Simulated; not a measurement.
# Ba5Cd2Sb4O2, revPBE: a self-consistent calculation at fixed positions

Program: an electronic-structure code (development build), plane waves with its own PAW datasets. The cell is a known structure type with other elements put in, at an estimated volume, with no exact symmetry. It was generated, and needn't be a real material.

## Input

Lengths are in Å, energies in eV and positions fractional. Keys for the starting density, mixing and convergence are left out.

```yaml
crystal:
  lattice:
    - [0.05443013, 4.66214499, 0.01820326]
    - [8.3087859, -2.23582401, 0.04042163]
    - [-0.35819469, 2.29395687, -8.71218483]
  atoms:
    - { symbol: Ba, position: [0.045543, 0.343708, 0.295019] }
    - { symbol: Ba, position: [0.950432, 0.655808, 0.7144] }
    - { symbol: Ba, position: [0.292982, 0.95292, 0.354031] }
    - { symbol: Ba, position: [0.711774, 0.04446, 0.652338] }
    - { symbol: Ba, position: [0.998456, 0.002732, 0.009233] }
    - { symbol: Cd, position: [0.259266, 0.396738, 0.874287] }
    - { symbol: Cd, position: [0.718969, 0.591182, 0.121] }
    - { symbol: Sb, position: [0.375774, 0.723442, 0.987552] }
    - { symbol: Sb, position: [0.642357, 0.277708, 0.013082] }
    - { symbol: Sb, position: [0.417349, 0.358526, 0.572807] }
    - { symbol: Sb, position: [0.588214, 0.633081, 0.440015] }
    - { symbol: O, position: [0.123145, 0.946603, 0.687383] }
    - { symbol: O, position: [0.882675, 0.052388, 0.296874] }
kpoints:
  mp_grid: { grid: [4, 2, 2], shift: [0.0, 0.0, 0.5] }
magnetization:
  spin_polarized: false
scf:
  occupations: { method: cold, width: 0.0227 }
  lower_state_search: "off"
hamiltonian:
  pseudopotentials: { kind: paw }
  xc: revpbe
basis:
  ecutwfc: 420
```

## Result

- Free energy: -73412.4185 eV per cell, -5647.1091 eV per atom (its zero depends on the PAW datasets)
- Energy extrapolated to zero smearing: -73412.4185 eV per cell
- Valence electrons: 162
- k-points at the start of the run: 8
- Spin: not polarised

Electrons near each atom are the smooth valence density's integral over a sphere (radii in Å: Ba 1.40, Cd 1.40, Sb 1.40, O 0.95). The spheres may overlap, only waves up to 11 Å⁻¹ are summed, and the values aren't ionic charges.

| Atom | Electrons |
|---|---|
| Ba 1 | 7.49 |
| Ba 2 | 7.50 |
| Ba 3 | 7.45 |
| Ba 4 | 7.48 |
| Ba 5 | 7.50 |
| Cd 6 | 18.91 |
| Cd 7 | 18.88 |
| Sb 8 | 13.32 |
| Sb 9 | 13.34 |
| Sb 10 | 13.36 |
| Sb 11 | 13.33 |
| O 12 | 5.64 |
| O 13 | 5.65 |

Long-wave Fourier components of the smooth valence density, as its integral over the cell times exp(-iG·r), in electrons:

| h k l | d, Å | Re | Im |
|---|---|---|---|
| 0 0 1 | 8.719 | 19.5 | 1.02 |
| 0 1 0 | 8.324 | -27.2 | -1.60 |
| 0 1 -1 | 6.177 | -20.7 | 0.08 |
| 0 1 1 | 5.876 | -4.15 | -1.21 |
| 1 0 0 | 4.393 | -17.3 | 1.05 |
| 0 0 2 | 4.359 | 22.6 | -2.10 |
| 1 0 1 | 4.349 | 25.0 | 1.37 |
| 1 -1 1 | 4.329 | -13.3 | 2.23 |
| 1 -1 0 | 4.317 | 30.7 | 0.60 |
| 0 2 0 | 4.162 | 5.10 | 0.78 |
| 0 1 -2 | 3.944 | -19.8 | 1.68 |
| 0 2 -1 | 3.831 | 9.77 | 2.27 |
| 0 1 2 | 3.785 | -8.21 | 0.78 |
| 0 2 1 | 3.685 | -32.0 | -2.20 |

This state isn't known to be the ground state.
